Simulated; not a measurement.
# MgCl2O2H4Cu6Nb2S8, a composed functional: a self-consistent calculation at fixed positions

Program: an electronic-structure code (development build), plane waves with its own PAW datasets. The cell is a stack of two films. It was generated, and needn't be a real material.

## Input

Lengths are in Å, energies in eV and positions fractional. Keys for the starting density, mixing and convergence are left out.

```yaml
crystal:
  lattice:
    - [5.476828, -0.013751, -0.000983]
    - [-0.388493, -5.458774, -0.005453]
    - [-0.002703, 0.015268, 15.105753]
  atoms:
    - { symbol: Mg, position: [0.883875, 0.10722, 0.169084], spin: 0.0 }
    - { symbol: Cl, position: [0.085397, 0.299704, 0.034662], spin: 0.0 }
    - { symbol: Cl, position: [0.606908, 0.840148, 0.067316], spin: 0.0 }
    - { symbol: O, position: [0.652577, 0.35339, 0.172229], spin: 0.0 }
    - { symbol: O, position: [0.133414, 0.883057, 0.176363], spin: 0.0 }
    - { symbol: H, position: [0.656156, 0.494396, 0.136284], spin: 0.0 }
    - { symbol: H, position: [0.505142, 0.361553, 0.207356], spin: 0.0 }
    - { symbol: H, position: [0.130453, 0.729307, 0.206153], spin: 0.0 }
    - { symbol: H, position: [0.269624, 0.866656, 0.135769], spin: 0.0 }
    - { symbol: Cu, position: [0.870221, 0.000815, 0.399305], spin: 1.0 }
    - { symbol: Cu, position: [0.875582, 0.004373, 0.755335], spin: 1.0 }
    - { symbol: Cu, position: [0.374802, 0.990337, 0.589495], spin: 1.0 }
    - { symbol: Cu, position: [0.381022, 0.994655, 0.932089], spin: 1.0 }
    - { symbol: Cu, position: [0.374441, 0.505536, 0.406249], spin: 1.0 }
    - { symbol: Cu, position: [0.384094, 0.493636, 0.753604], spin: 1.0 }
    - { symbol: Nb, position: [0.38396, 0.987122, 0.411569], spin: 1.0 }
    - { symbol: Nb, position: [0.372761, 0.003631, 0.754126], spin: 1.0 }
    - { symbol: S, position: [0.610678, 0.242685, 0.491878], spin: 0.0 }
    - { symbol: S, position: [0.624866, 0.250616, 0.837255], spin: 0.0 }
    - { symbol: S, position: [0.629919, 0.758367, 0.318495], spin: 0.0 }
    - { symbol: S, position: [0.610375, 0.76408, 0.668898], spin: 0.0 }
    - { symbol: S, position: [0.13394, 0.242304, 0.316848], spin: 0.0 }
    - { symbol: S, position: [0.122301, 0.248296, 0.668195], spin: 0.0 }
    - { symbol: S, position: [0.132824, 0.749326, 0.493772], spin: 0.0 }
    - { symbol: S, position: [0.131988, 0.742773, 0.841442], spin: 0.0 }
kpoints:
  mp_grid: { grid: [4, 4, 2], shift: [0.0, 0.5, 0.0] }
magnetization:
  spin_polarized: true
scf:
  occupations: { method: gaussian, width: 0.0997 }
hamiltonian:
  pseudopotentials: { kind: paw }
  xc: { exchange: { pbe: 0.66, b88: 0.34 }, correlation: pbe }
basis:
  ecutwfc: 420
```

## Result

- Free energy: -61408.4073 eV per cell, -2456.3363 eV per atom (its zero depends on the PAW datasets)
- Energy extrapolated to zero smearing: -61408.4073 eV per cell
- Valence electrons: 228
- k-points at the start of the run: 16
- Spin: collinear, with every site's spin moment under 0.01 μB

Electrons near each atom are the smooth valence density's integral over a sphere (radii in Å: Mg 1.40, Cl 1.28, O 0.95, H 0.66, Cu 1.40, Nb 1.40, S 1.32). The spheres may overlap, only waves up to 11 Å⁻¹ are summed, and the values aren't ionic charges.

| Atom | Electrons |
|---|---|
| Mg 1 | 9.47 |
| Cl 2 | 6.19 |
| Cl 3 | 6.23 |
| O 4 | 6.08 |
| O 5 | 6.07 |
| H 6 | 1.10 |
| H 7 | 1.03 |
| H 8 | 1.08 |
| H 9 | 1.02 |
| Cu 10 | 18.86 |
| Cu 11 | 18.85 |
| Cu 12 | 19.02 |
| Cu 13 | 18.36 |
| Cu 14 | 18.80 |
| Cu 15 | 18.89 |
| Nb 16 | 11.89 |
| Nb 17 | 11.96 |
| S 18 | 5.56 |
| S 19 | 5.52 |
| S 20 | 5.48 |
| S 21 | 5.59 |
| S 22 | 5.43 |
| S 23 | 5.48 |
| S 24 | 5.53 |
| S 25 | 5.45 |

Long-wave Fourier components of the smooth valence density, as its integral over the cell times exp(-iG·r), in electrons:

| h k l | d, Å | Re | Im |
|---|---|---|---|
| 0 0 1 | 15.106 | -29.8 | 21.9 |
| 0 0 2 | 7.553 | -20.1 | 26.3 |
| 1 0 0 | 5.464 | -35.0 | -32.2 |
| 0 1 0 | 5.460 | 64.1 | -4.50 |
| 1 0 -1 | 5.139 | -10.7 | 29.5 |
| 0 1 -1 | 5.138 | -0.53 | -18.5 |
| 1 0 1 | 5.137 | 30.5 | -11.5 |
| 0 1 1 | 5.131 | -5.64 | 8.50 |
| 0 0 3 | 5.035 | -2.42 | -58.1 |
| 0 1 -2 | 4.429 | 12.0 | 3.80 |
| 1 0 -2 | 4.428 | -20.8 | -4.33 |
| 1 0 2 | 4.426 | -3.21 | -21.8 |
| 0 1 2 | 4.420 | 4.16 | 4.18 |
| 1 -1 0 | 4.002 | 8.84 | 18.5 |

This state isn't known to be the ground state.
